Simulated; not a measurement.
# La2Ag4Si2Li, PBE: a self-consistent calculation at fixed positions

Program: an electronic-structure code (development build), plane waves with its own PAW datasets. The cell is a known structure type with other elements put in, then strained and with its atoms displaced. It was generated, and needn't be a real material.

## Input

Lengths are in Å, energies in eV and positions fractional. Keys for the starting density, mixing and convergence are left out.

```yaml
crystal:
  lattice:
    - [4.225093, -0.055277, 0.028914]
    - [2.252982, -10.671567, 0.017948]
    - [-0.030478, 0.001448, -4.363975]
  atoms:
    - { symbol: La, position: [0.189979, 0.660686, 0.990478] }
    - { symbol: La, position: [0.836829, 0.34187, 0.997222] }
    - { symbol: Ag, position: [0.082762, 0.900283, 0.515128] }
    - { symbol: Ag, position: [0.940725, 0.118204, 0.480323] }
    - { symbol: Ag, position: [0.438975, 0.107931, 0.004903] }
    - { symbol: Ag, position: [0.550407, 0.881947, 0.012028] }
    - { symbol: Si, position: [0.296828, 0.421435, 0.50184] }
    - { symbol: Si, position: [0.723807, 0.567354, 0.509457] }
    - { symbol: Li, position: [0.016039, 0.995571, 0.956541] }
kpoints:
  mp_grid: { grid: [5, 2, 4], shift: [0.5, 0.0, 0.0] }
magnetization:
  spin_polarized: false
scf:
  occupations: { method: fermi_dirac }
  lower_state_search: "off"
hamiltonian:
  pseudopotentials: { kind: paw }
  xc: pbe
basis:
  ecutwfc: 420
```

## Result

- Free energy: -44338.6591 eV per cell, -4926.5177 eV per atom (its zero depends on the PAW datasets)
- Energy extrapolated to zero smearing: -44338.6044 eV per cell
- Valence electrons: 109
- k-points at the start of the run: 22
- Spin: not polarised

Electrons near each atom are the smooth valence density's integral over a sphere (radii in Å: La 1.40, Ag 1.40, Si 1.40, Li 1.40). The spheres may overlap, only waves up to 11 Å⁻¹ are summed, and the values aren't ionic charges.

| Atom | Electrons |
|---|---|
| La 1 | 8.19 |
| La 2 | 8.21 |
| Ag 3 | 18.25 |
| Ag 4 | 18.23 |
| Ag 5 | 18.19 |
| Ag 6 | 18.21 |
| Si 7 | 3.19 |
| Si 8 | 3.20 |
| Li 9 | 3.77 |

Long-wave Fourier components of the smooth valence density, as its integral over the cell times exp(-iG·r), in electrons:

| h k l | d, Å | Re | Im |
|---|---|---|---|
| 0 1 0 | 10.641 | 41.7 | -0.83 |
| 0 2 0 | 5.321 | 11.0 | 0.04 |
| 0 0 1 | 4.364 | 10.8 | -0.76 |
| 1 1 0 | 4.164 | 8.40 | -6.49 |
| 1 0 0 | 4.122 | 5.38 | -3.57 |
| 0 1 -1 | 4.038 | 0.69 | 3.39 |
| 0 1 1 | 4.037 | -3.10 | 1.06 |
| 1 2 0 | 3.672 | -2.98 | -3.60 |
| 1 -1 0 | 3.588 | -7.81 | 0.08 |
| 0 3 0 | 3.547 | -16.1 | 0.70 |
| 0 2 -1 | 3.375 | -2.91 | 0.33 |
| 0 2 1 | 3.373 | -7.12 | 1.42 |
| 1 3 0 | 3.038 | 8.71 | 0.31 |
| 1 1 -1 | 3.033 | -40.5 | -0.53 |

This state isn't known to be the ground state.
